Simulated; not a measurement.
# VFeSb, a composed functional: a self-consistent calculation at fixed positions

Program: an electronic-structure code (development build), plane waves with its own PAW datasets. The cell is a known structure type with other elements put in, at an estimated volume. It was generated, and needn't be a real material.

## Input

Lengths are in Å, energies in eV and positions fractional. Keys for the starting density, mixing and convergence are left out.

```yaml
crystal:
  lattice:
    - [0.0, 2.778335, 2.778335]
    - [2.778335, 0.0, 2.778335]
    - [2.778335, 2.778335, 0.0]
  atoms:
    - { symbol: V, position: [0.75, 0.75, 0.75], spin: 2.0 }
    - { symbol: Fe, position: [0.25, 0.25, 0.25], spin: 4.0 }
    - { symbol: Sb, position: [0.0, 0.0, 0.0] }
kpoints:
  mp_grid: { grid: [6, 6, 6], shift: [0, 0, 0] }
magnetization:
  spin_polarized: true
scf:
  occupations: { method: methfessel_paxton, width: 0.1202 }
hamiltonian:
  pseudopotentials: { kind: paw }
  xc: { exchange: pbe, correlation: pbe, exx: { coeff: 0.426 } }
basis:
  ecutwfc: 420
```

## Result

- Free energy: -13877.6988 eV per cell, -4625.8996 eV per atom (its zero depends on the PAW datasets)
- Energy extrapolated to zero smearing: -13877.6985 eV per cell
- Valence electrons: 44
- k-points at the start of the run: 16
- Spin: collinear
- Total spin moment of the cell: about 5.0 μB

Electrons near each atom are the smooth valence density's integral over a sphere (radii in Å: V 1.40, Fe 1.40, Sb 1.40). The spheres may overlap, only waves up to 11 Å⁻¹ are summed, and the values aren't ionic charges. The spin moments are the program's own, from other spheres that don't overlap.

| Atom | Electrons | Spin moment, μB |
|---|---|---|
| V 1 | 12.83 | 2.17 |
| Fe 2 | 16.26 | 2.48 |
| Sb 3 | 14.16 | -0.10 |

Long-wave Fourier components of the smooth valence density, as its integral over the cell times exp(-iG·r), in electrons:

| h k l | d, Å | Re | Im |
|---|---|---|---|
| 0 0 1 | 3.208 | 9.38 | -3.09 |
| 0 1 0 | 3.208 | 9.38 | -3.09 |
| 1 0 0 | 3.208 | 9.38 | -3.09 |
| 1 1 1 | 3.208 | 9.38 | 3.09 |
| 0 1 1 | 2.778 | -10.5 | 0.00 |
| 1 0 1 | 2.778 | -10.5 | 0.00 |
| 1 1 0 | 2.778 | -10.5 | 0.00 |
| 0 1 -1 | 1.965 | 19.6 | 0.00 |
| 1 0 -1 | 1.965 | 19.6 | 0.00 |
| 1 1 2 | 1.965 | 19.6 | 0.00 |
| 1 -1 0 | 1.965 | 19.6 | 0.00 |
| 1 2 1 | 1.965 | 19.6 | 0.00 |
| 2 1 1 | 1.965 | 19.6 | 0.00 |
| 0 1 2 | 1.675 | 4.54 | 2.40 |

This state isn't known to be the ground state.
